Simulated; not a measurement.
# FB2Rh2, a composed functional: a self-consistent calculation at fixed positions

Program: an electronic-structure code (development build), plane waves with its own PAW datasets. The cell is a known structure type with other elements put in, at an estimated volume. It was generated, and needn't be a real material.

## Input

Lengths are in Å, energies in eV and positions fractional. Keys for the starting density, mixing and convergence are left out.

```yaml
crystal:
  lattice:
    - [0.0, 3.40067579, 0.0]
    - [3.40067579, 0.0, 0.0]
    - [1.70033789, 1.70033789, -4.22472668]
  atoms:
    - { symbol: F, position: [0.0, 0.0, 0.0] }
    - { symbol: B, position: [0.373, 0.373, 0.254] }
    - { symbol: B, position: [0.627, 0.627, 0.746] }
    - { symbol: Rh, position: [0.75, 0.25, 0.5], spin: 1.0 }
    - { symbol: Rh, position: [0.25, 0.75, 0.5], spin: -1.0 }
kpoints:
  mp_grid: { grid: [3, 3, 3], shift: [0, 0, 0] }
magnetization:
  spin_polarized: true
scf:
  occupations: { method: fermi_dirac }
hamiltonian:
  pseudopotentials: { kind: paw }
  xc:
    exchange: pbe
    correlation: pbe
    exx: [{ coeff: 0.346, omega: 0.739 }, { coeff: 0.097 }]
basis:
  ecutwfc: 420
```

## Result

The hybrid ran on the mesh above. Its free energy and density were then corrected to a 6×6×4 mesh, by adding the change that a PBE run showed between the two meshes.

- Free energy: -13925.6691 eV per cell, -2785.1338 eV per atom (its zero depends on the PAW datasets)
- Valence electrons: 47
- k-points at the start of the run: 6
- Spin: collinear
- Total spin moment of the cell: about -0.1 μB

Electrons near each atom are the smooth valence density's integral over a sphere (radii in Å: F 0.96, B 1.15, Rh 1.40). The spheres may overlap, only waves up to 11 Å⁻¹ are summed, and the values aren't ionic charges. The spin moments are the program's own, from other spheres that don't overlap.

| Atom | Electrons | Spin moment, μB |
|---|---|---|
| F 1 | 6.67 | -0.01 |
| B 2 | 3.38 | -0.03 |
| B 3 | 3.38 | -0.03 |
| Rh 4 | 17.48 | -0.02 |
| Rh 5 | 17.48 | -0.02 |

Long-wave Fourier components of the smooth valence density, as its integral over the cell times exp(-iG·r), in electrons:

| h k l | d, Å | Re | Im |
|---|---|---|---|
| 0 0 1 | 4.225 | -20.4 | 0.00 |
| 0 1 0 | 3.155 | 3.64 | 0.00 |
| 1 0 0 | 3.155 | 3.64 | 0.00 |
| 0 1 1 | 3.155 | 3.64 | 0.00 |
| 1 0 1 | 3.155 | 3.64 | 0.00 |
| 1 1 1 | 2.405 | -10.8 | 0.00 |
| 1 -1 0 | 2.405 | -10.8 | 0.00 |
| 0 1 2 | 2.169 | 5.54 | 0.00 |
| 0 1 -1 | 2.169 | 5.54 | 0.00 |
| 1 0 2 | 2.169 | 5.54 | 0.00 |
| 1 0 -1 | 2.169 | 5.54 | 0.00 |
| 0 0 2 | 2.112 | 17.7 | 0.00 |
| 1 1 0 | 2.090 | 18.4 | 0.00 |
| 1 1 2 | 2.090 | 18.4 | 0.00 |

This state isn't known to be the ground state.
